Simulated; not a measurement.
# CaF6Pd, PBE +U: a self-consistent calculation at fixed positions

Program: an electronic-structure code (development build), plane waves with its own PAW datasets. The cell matches entry 1537399 of the Crystallography Open Database, at 1.015 times its volume per atom.

## Input

Lengths are in Å, energies in eV and positions fractional. Keys for the starting density, mixing and convergence are left out.

```yaml
crystal:
  lattice:
    - [2.60805, 4.517273, 0.0]
    - [-2.60805, 4.517273, 0.0]
    - [-2.60805, 1.505754, 4.887787]
  atoms:
    - { symbol: Ca, position: [0.5, 0.0, 0.5] }
    - { symbol: F, position: [0.249, 0.846, 0.79] }
    - { symbol: F, position: [0.905, 0.459, 0.79] }
    - { symbol: F, position: [0.636, 0.115, 0.79] }
    - { symbol: F, position: [0.751, 0.154, 0.21] }
    - { symbol: F, position: [0.095, 0.541, 0.21] }
    - { symbol: F, position: [0.364, 0.885, 0.21] }
    - { symbol: Pd, position: [0.0, 0.0, 0.0] }
kpoints:
  mp_grid: { grid: [4, 5, 4], shift: [0.0, 0.5, 0.0] }
magnetization:
  spin_polarized: true
scf:
  occupations: { method: methfessel_paxton, width: 0.1387 }
hamiltonian:
  pseudopotentials: { kind: paw }
  xc: pbe
  hubbard:
    projectors: all-electron-ortho-atomic
    sites: [{ species: Pd, l: d, u_eff: 3.76 }]
    double_counting: amf
basis:
  ecutwfc: 420
```

## Result

- Free energy: -13642.6448 eV per cell, -1705.3306 eV per atom (its zero depends on the PAW datasets)
- Energy extrapolated to zero smearing: -13642.6448 eV per cell
- Valence electrons: 70
- k-points at the start of the run: 42
- Spin: collinear, with every site's spin moment under 0.01 μB

Electrons near each atom are the smooth valence density's integral over a sphere (radii in Å: Ca 1.40, F 0.96, Pd 1.40). The spheres may overlap, only waves up to 11 Å⁻¹ are summed, and the values aren't ionic charges.

| Atom | Electrons |
|---|---|
| Ca 1 | 8.61 |
| F 2 | 6.72 |
| F 3 | 6.72 |
| F 4 | 6.72 |
| F 5 | 6.72 |
| F 6 | 6.72 |
| F 7 | 6.72 |
| Pd 8 | 18.15 |

Eigenvalues of the Hubbard occupation matrices (spin up; spin down):

- Pd 8 4d: 0.46 0.46 0.98 0.98 0.98; 0.46 0.46 0.98 0.98 0.98

Long-wave Fourier components of the smooth valence density, as its integral over the cell times exp(-iG·r), in electrons:

| h k l | d, Å | Re | Im |
|---|---|---|---|
| 0 0 1 | 4.888 | 16.7 | 0.00 |
| 0 1 1 | 4.317 | 8.97 | 0.00 |
| 1 0 0 | 4.317 | 8.97 | 0.00 |
| 1 1 0 | 4.317 | 8.97 | 0.00 |
| 1 1 1 | 3.846 | 24.0 | 0.00 |
| 0 1 0 | 3.846 | 24.0 | 0.00 |
| 1 0 -1 | 3.846 | 24.0 | 0.00 |
| 0 1 2 | 2.846 | 13.3 | 0.00 |
| 1 0 1 | 2.846 | 13.3 | 0.00 |
| 1 1 -1 | 2.846 | 13.3 | 0.00 |
| 1 2 1 | 2.608 | 0.67 | 0.00 |
| 1 -1 -1 | 2.608 | 0.67 | 0.00 |
| 2 1 0 | 2.608 | 0.67 | 0.00 |
| 0 1 -1 | 2.460 | 4.67 | 0.00 |

This state isn't known to be the ground state.
